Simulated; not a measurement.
# ThAg2, a composed functional: a self-consistent calculation at fixed positions

Program: an electronic-structure code (development build), plane waves with its own PAW datasets. The cell is strained, with displaced atoms. It was generated, and needn't be a real material.

## Input

Lengths are in Å, energies in eV and positions fractional. Keys for the starting density, mixing and convergence are left out.

```yaml
crystal:
  lattice:
    - [2.394378, 4.108086, 0.010013]
    - [-2.374709, 4.09673, 0.012103]
    - [-0.001449, 0.008854, 3.303528]
  atoms:
    - { symbol: Th, position: [0.972448, 0.076469, 0.983591] }
    - { symbol: Ag, position: [0.415457, 0.292234, 0.466758] }
    - { symbol: Ag, position: [0.682377, 0.673946, 0.437087] }
kpoints:
  mp_grid: { grid: [3, 3, 4], shift: [0, 0, 0] }
magnetization:
  spin_polarized: false
scf:
  occupations: { method: fermi_dirac }
hamiltonian:
  pseudopotentials: { kind: paw }
  xc:
    exchange: pbe
    correlation: pbe
    exx: { coeff: 0.488, omega: 0.114 }
basis:
  ecutwfc: 420
```

## Result

The hybrid ran on the mesh above. Its free energy and density were then corrected to a 4×5×5 mesh, by adding the change that a PBE run showed between the two meshes.

- Free energy: -28431.7473 eV per cell, -9477.2491 eV per atom (its zero depends on the PAW datasets)
- Valence electrons: 50
- k-points at the start of the run: 19
- Spin: not polarised

Electrons near each atom are the smooth valence density's integral over a sphere (radii in Å: Th 1.40, Ag 1.40). The spheres may overlap, only waves up to 11 Å⁻¹ are summed, and the values aren't ionic charges.

| Atom | Electrons |
|---|---|
| Th 1 | 8.53 |
| Ag 2 | 18.42 |
| Ag 3 | 18.38 |

Long-wave Fourier components of the smooth valence density, as the integral over the cell of the density times exp(-iG·r), in electrons:

| h k l | d, Å | Re | Im |
|---|---|---|---|
| 1 0 0 | 4.132 | -13.2 | 7.29 |
| 0 1 0 | 4.115 | -5.43 | -4.09 |
| 1 1 0 | 4.102 | -7.45 | 0.83 |
| 0 0 1 | 3.304 | -21.4 | -7.59 |
| 1 0 1 | 2.583 | 18.9 | 0.56 |
| 0 1 1 | 2.580 | 11.5 | 3.11 |
| 1 1 1 | 2.580 | 10.6 | 0.33 |
| 1 0 -1 | 2.578 | 13.4 | -7.48 |
| 0 1 -1 | 2.572 | 8.12 | -2.52 |
| 1 1 -1 | 2.566 | 12.6 | -6.67 |
| 1 -1 0 | 2.385 | 19.2 | -6.49 |
| 2 1 0 | 2.377 | 19.3 | -9.91 |
| 1 2 0 | 2.368 | 21.6 | -3.35 |
| 2 0 0 | 2.066 | -0.41 | 1.47 |

This state isn't known to be the ground state.
